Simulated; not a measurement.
# Ba2CaOsI6, PBE: a self-consistent calculation at fixed positions

Program: an electronic-structure code (development build), plane waves with its own PAW datasets. The cell is a known structure type with other elements put in, at an estimated volume. It was generated, and needn't be a real material.

## Input

Lengths are in Å, energies in eV and positions fractional. Keys for the starting density, mixing and convergence are left out.

```yaml
crystal:
  lattice:
    - [0.0, 5.641845, 5.641845]
    - [5.641845, 0.0, 5.641845]
    - [5.641845, 5.641845, 0.0]
  atoms:
    - { symbol: Ba, position: [0.25, 0.25, 0.25] }
    - { symbol: Ba, position: [0.75, 0.75, 0.75] }
    - { symbol: Ca, position: [0.5, 0.5, 0.5] }
    - { symbol: Os, position: [0.0, 0.0, 0.0] }
    - { symbol: I, position: [0.767, 0.233, 0.233] }
    - { symbol: I, position: [0.233, 0.767, 0.233] }
    - { symbol: I, position: [0.233, 0.767, 0.767] }
    - { symbol: I, position: [0.767, 0.233, 0.767] }
    - { symbol: I, position: [0.233, 0.233, 0.767] }
    - { symbol: I, position: [0.767, 0.767, 0.233] }
kpoints:
  mp_grid: { grid: [3, 3, 3], shift: [0.0, 0.0, 0.0] }
magnetization:
  spin_polarized: true
  magnetic_field: 242.68
scf:
  occupations: { method: fermi_dirac }
hamiltonian:
  pseudopotentials: { kind: paw }
  xc: pbe
total_charge: 2
basis:
  ecutwfc: 420
```

## Result

- Free energy: -70205.2224 eV per cell, -7020.5222 eV per atom (its zero depends on the PAW datasets)
- Energy extrapolated to zero smearing: -70205.2207 eV per cell
- Valence electrons: 146
- k-points at the start of the run: 4
- Spin: collinear, with every site's spin moment under 0.01 μB

Electrons near each atom are the smooth valence density's integral over a sphere (radii in Å: Ba 1.40, Ca 1.40, Os 1.40, I 1.40). The spheres may overlap, only waves up to 11 Å⁻¹ are summed, and the values aren't ionic charges.

| Atom | Electrons |
|---|---|
| Ba 1 | 7.21 |
| Ba 2 | 7.21 |
| Ca 3 | 8.42 |
| Os 4 | 14.93 |
| I 5 | 15.14 |
| I 6 | 15.14 |
| I 7 | 15.14 |
| I 8 | 15.14 |
| I 9 | 15.14 |
| I 10 | 15.14 |

Long-wave Fourier components of the smooth valence density, as its integral over the cell times exp(-iG·r), in electrons:

| h k l | d, Å | Re | Im |
|---|---|---|---|
| 0 1 0 | 6.515 | 15.2 | 0.00 |
| 1 0 0 | 6.515 | 15.2 | 0.00 |
| 0 0 1 | 6.515 | 15.2 | 0.00 |
| 1 1 1 | 6.515 | 15.2 | 0.00 |
| 0 1 1 | 5.642 | 37.3 | 0.00 |
| 1 0 1 | 5.642 | 37.3 | 0.00 |
| 1 1 0 | 5.642 | 37.3 | 0.00 |
| 0 1 -1 | 3.989 | 4.52 | 0.00 |
| 1 0 -1 | 3.989 | 4.52 | 0.00 |
| 1 -1 0 | 3.989 | 4.52 | 0.00 |
| 1 1 2 | 3.989 | 4.52 | 0.00 |
| 1 2 1 | 3.989 | 4.52 | 0.00 |
| 2 1 1 | 3.989 | 4.52 | 0.00 |
| 1 -1 1 | 3.402 | 1.89 | 0.00 |

This state isn't known to be the ground state.
